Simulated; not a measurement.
# DyN, PBE: a self-consistent calculation at fixed positions

Program: an electronic-structure code (development build), plane waves with its own PAW datasets. The cell is a crystal's, with a point defect. It was generated, and needn't be a real material.

## Input

Lengths are in Å, energies in eV and positions fractional. Keys for the starting density, mixing and convergence are left out.

```yaml
crystal:
  lattice:
    - [0.082616, 2.303791, 2.396567]
    - [2.39833, -0.043392, 2.522575]
    - [2.395265, 2.426735, -0.040328]
  atoms:
    - { symbol: Dy, position: [0.007647, 0.977843, 0.034117] }
    - { symbol: "N", position: [0.493588, 0.530714, 0.489806] }
kpoints:
  mp_grid: { grid: [7, 6, 6], shift: [0.0, 0.5, 0.5] }
magnetization:
  spin_polarized: false
scf:
  occupations: { method: fermi_dirac }
  lower_state_search: "off"
hamiltonian:
  pseudopotentials: { kind: paw }
  xc: pbe
basis:
  ecutwfc: 420
```

## Result

- Free energy: -10988.4126 eV per cell, -5494.2063 eV per atom (its zero depends on the PAW datasets)
- Energy extrapolated to zero smearing: -10988.0959 eV per cell
- Valence electrons: 25
- k-points at the start of the run: 126
- Spin: not polarised

Electrons near each atom are the smooth valence density's integral over a sphere (radii in Å: Dy 1.40, N 1.02). The spheres may overlap, only waves up to 11 Å⁻¹ are summed, and the values aren't ionic charges.

| Atom | Electrons |
|---|---|
| Dy 1 | 18.14 |
| N 2 | 4.84 |

Long-wave Fourier components of the smooth valence density, as its integral over the cell times exp(-iG·r), in electrons:

| h k l | d, Å | Re | Im |
|---|---|---|---|
| 0 1 0 | 2.838 | 8.76 | 2.33 |
| 0 0 1 | 2.837 | 8.54 | -2.80 |
| 1 1 1 | 2.778 | 8.61 | -1.18 |
| 1 0 0 | 2.651 | 8.40 | -0.68 |
| 1 1 0 | 2.474 | 13.6 | 0.53 |
| 1 0 1 | 2.382 | 12.8 | -2.39 |
| 0 1 1 | 2.353 | 12.9 | -1.12 |
| 0 1 -1 | 1.778 | 8.37 | 2.10 |
| 1 2 1 | 1.738 | 8.47 | -0.31 |
| 1 1 2 | 1.704 | 7.85 | -2.28 |
| 1 0 -1 | 1.674 | 7.89 | 1.06 |
| 2 1 1 | 1.659 | 7.76 | -1.17 |
| 1 -1 0 | 1.645 | 7.57 | -0.88 |
| 1 2 0 | 1.520 | 4.48 | 1.64 |

This state isn't known to be the ground state.
